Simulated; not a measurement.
# Er4In, a composed functional: a self-consistent calculation at fixed positions

Program: an electronic-structure code (development build), plane waves with its own PAW datasets. The cell is a crystal's, with a point defect. It was generated, and needn't be a real material.

## Input

Lengths are in Å, energies in eV and positions fractional. Keys for the starting density, mixing and convergence are left out.

```yaml
crystal:
  lattice:
    - [2.603379, 4.606339, -0.008622]
    - [-2.63356, 4.623764, 0.016039]
    - [-0.030645, 0.005321, 6.660197]
  atoms:
    - { symbol: Er, position: [0.995582, 0.989591, 0.98729] }
    - { symbol: Er, position: [0.981163, 0.007383, 0.516117] }
    - { symbol: Er, position: [0.330874, 0.347234, 0.733416] }
    - { symbol: Er, position: [0.665165, 0.656034, 0.261671] }
    - { symbol: In, position: [0.680274, 0.678217, 0.761589] }
kpoints:
  mp_grid: { grid: [4, 4, 3], shift: [0.5, 0.0, 0.5] }
magnetization:
  spin_polarized: false
scf:
  occupations: { method: gaussian, width: 0.0149 }
  lower_state_search: "off"
hamiltonian:
  pseudopotentials: { kind: paw }
  xc: { exchange: slater, correlation: pbe }
basis:
  ecutwfc: 420
```

## Result

- Free energy: -52531.3592 eV per cell, -10506.2718 eV per atom (its zero depends on the PAW datasets)
- Energy extrapolated to zero smearing: -52531.3439 eV per cell
- Valence electrons: 101
- k-points at the start of the run: 24
- Spin: not polarised

Electrons near each atom are the smooth valence density's integral over a sphere (radii in Å: Er 1.40, In 1.40). The spheres may overlap, only waves up to 11 Å⁻¹ are summed, and the values aren't ionic charges.

| Atom | Electrons |
|---|---|
| Er 1 | 20.01 |
| Er 2 | 20.03 |
| Er 3 | 20.04 |
| Er 4 | 19.92 |
| In 5 | 11.60 |

Long-wave Fourier components of the smooth valence density, as its integral over the cell times exp(-iG·r), in electrons:

| h k l | d, Å | Re | Im |
|---|---|---|---|
| 0 0 1 | 6.660 | -2.65 | 15.0 |
| 1 1 0 | 4.615 | 13.8 | -4.85 |
| 0 1 0 | 4.568 | 11.1 | 9.55 |
| 1 0 0 | 4.542 | 13.5 | 11.4 |
| 1 1 1 | 3.796 | -22.0 | -3.31 |
| 1 1 -1 | 3.791 | 23.6 | 2.08 |
| 0 1 1 | 3.783 | 20.3 | 1.69 |
| 1 0 -1 | 3.765 | -18.7 | -0.04 |
| 0 1 -1 | 3.751 | -17.4 | 3.94 |
| 1 0 1 | 3.740 | 21.2 | -0.82 |
| 0 0 2 | 3.330 | -8.39 | -0.40 |
| 1 1 2 | 2.702 | 47.4 | 6.63 |
| 0 1 2 | 2.702 | 39.4 | -6.44 |
| 1 1 -2 | 2.698 | 37.2 | 8.24 |

This state isn't known to be the ground state.
